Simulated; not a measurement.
# BaSnAg2Se4, a composed functional: a self-consistent calculation at fixed positions

Program: an electronic-structure code (development build), plane waves with its own PAW datasets. The cell is a crystal's, with a point defect. It was generated, and needn't be a real material.

## Input

Lengths are in Å, energies in eV and positions fractional. Keys for the starting density, mixing and convergence are left out.

```yaml
crystal:
  lattice:
    - [-3.592919, 3.750531, 4.236609]
    - [3.529059, -3.64652, 4.088554]
    - [3.621127, 3.673284, -4.143054]
  atoms:
    - { symbol: Ba, position: [0.975869, 0.00298, 0.983646] }
    - { symbol: Sn, position: [0.519743, 0.491194, 0.002956] }
    - { symbol: Ag, position: [0.711459, 0.199364, 0.497127] }
    - { symbol: Se, position: [0.277225, 0.780655, 0.477431] }
    - { symbol: Ag, position: [0.57064, 0.531403, 0.410132] }
    - { symbol: Se, position: [0.108846, 0.111269, 0.579667] }
    - { symbol: Se, position: [0.506634, 0.883627, 0.993483] }
    - { symbol: Se, position: [0.870203, 0.462965, 0.01044] }
kpoints:
  mp_grid: { grid: [3, 4, 4], shift: [0.5, 0.0, 0.5] }
magnetization:
  spin_polarized: false
scf:
  occupations: { method: fermi_dirac, width: 0.0466 }
  lower_state_search: "off"
hamiltonian:
  pseudopotentials: { kind: paw }
  xc: { exchange: pbe, correlation: pbe }
total_charge: 2
basis:
  ecutwfc: 420
```

## Result

- Free energy: -49051.2437 eV per cell, -6131.4055 eV per atom (its zero depends on the PAW datasets)
- Energy extrapolated to zero smearing: -49051.2373 eV per cell
- Valence electrons: 124
- k-points at the start of the run: 24
- Spin: not polarised

Electrons near each atom are the smooth valence density's integral over a sphere (radii in Å: Ba 1.40, Sn 1.40, Ag 1.40, Se 1.40). The spheres may overlap, only waves up to 11 Å⁻¹ are summed, and the values aren't ionic charges.

| Atom | Electrons |
|---|---|
| Ba 1 | 7.28 |
| Sn 2 | 12.29 |
| Ag 3 | 17.88 |
| Se 4 | 14.60 |
| Ag 5 | 18.00 |
| Se 6 | 14.82 |
| Se 7 | 14.85 |
| Se 8 | 14.98 |

Long-wave Fourier components of the smooth valence density, as its integral over the cell times exp(-iG·r), in electrons:

| h k l | d, Å | Re | Im |
|---|---|---|---|
| 1 0 0 | 5.610 | -19.5 | 13.9 |
| 0 1 -1 | 5.471 | -18.4 | -2.86 |
| 1 0 -1 | 5.465 | -6.67 | -0.85 |
| 0 1 0 | 5.382 | -5.46 | -2.42 |
| 0 0 1 | 5.169 | -10.4 | -4.26 |
| 1 -1 0 | 5.129 | -4.43 | -1.61 |
| 1 1 -1 | 4.161 | -37.9 | 2.78 |
| 1 -1 1 | 3.711 | -3.98 | 3.86 |
| 1 -1 -1 | 3.575 | 1.57 | 1.91 |
| 2 0 -1 | 3.277 | 35.1 | 31.6 |
| 1 1 0 | 3.252 | 32.7 | -33.3 |
| 1 1 -2 | 3.231 | 26.8 | -34.8 |
| 0 2 -1 | 3.187 | 29.3 | 39.0 |
| 1 0 1 | 3.087 | 4.63 | 20.3 |

This state isn't known to be the ground state.
